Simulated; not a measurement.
# Ni2LiSn, PBE: a self-consistent calculation at fixed positions

Program: an electronic-structure code (development build), plane waves with its own PAW datasets. The cell is strained, with displaced atoms. It was generated, and needn't be a real material.

## Input

Lengths are in Å, energies in eV and positions fractional. Keys for the starting density, mixing and convergence are left out.

```yaml
crystal:
  lattice:
    - [0.015272, 3.009981, 3.166705]
    - [2.97799, 0.060862, 3.121115]
    - [2.913037, 2.899437, 0.125815]
  atoms:
    - { symbol: Ni, position: [0.232926, 0.272033, 0.264335] }
    - { symbol: Ni, position: [0.746942, 0.751354, 0.766217] }
    - { symbol: Li, position: [0.498791, 0.479077, 0.51352] }
    - { symbol: Sn, position: [0.014521, 0.972535, 0.020169] }
kpoints:
  mp_grid: { grid: [5, 5, 5], shift: [0.5, 0.5, 0.0] }
magnetization:
  spin_polarized: false
scf:
  occupations: { method: fermi_dirac }
  lower_state_search: "off"
hamiltonian:
  pseudopotentials: { kind: paw }
  xc: pbe
basis:
  ecutwfc: 420
```

## Result

- Free energy: -17909.2130 eV per cell, -4477.3032 eV per atom (its zero depends on the PAW datasets)
- Energy extrapolated to zero smearing: -17909.1709 eV per cell
- Valence electrons: 53
- k-points at the start of the run: 63
- Spin: not polarised

Electrons near each atom are the smooth valence density's integral over a sphere (radii in Å: Ni 1.38, Li 1.40, Sn 1.40). The spheres may overlap, only waves up to 11 Å⁻¹ are summed, and the values aren't ionic charges.

| Atom | Electrons |
|---|---|
| Ni 1 | 17.73 |
| Ni 2 | 17.71 |
| Li 3 | 3.25 |
| Sn 4 | 12.64 |

Long-wave Fourier components of the smooth valence density, as its integral over the cell times exp(-iG·r), in electrons:

| h k l | d, Å | Re | Im |
|---|---|---|---|
| 1 1 1 | 3.512 | 7.59 | -0.58 |
| 1 0 0 | 3.493 | 8.37 | -0.78 |
| 0 1 0 | 3.423 | 5.00 | 1.43 |
| 0 0 1 | 3.324 | 6.93 | -0.96 |
| 1 1 0 | 3.076 | -17.4 | 1.25 |
| 0 1 1 | 2.937 | -16.7 | 5.03 |
| 1 0 1 | 2.920 | -17.2 | -1.01 |
| 2 1 1 | 2.182 | 29.7 | -1.66 |
| 1 2 1 | 2.154 | 29.0 | -2.96 |
| 1 0 -1 | 2.096 | 28.5 | 3.78 |
| 1 -1 0 | 2.090 | 28.2 | 1.33 |
| 0 1 -1 | 2.060 | 28.0 | 2.39 |
| 1 1 2 | 2.052 | 27.8 | -5.27 |
| 2 2 1 | 1.880 | 2.64 | -0.01 |

This state isn't known to be the ground state.
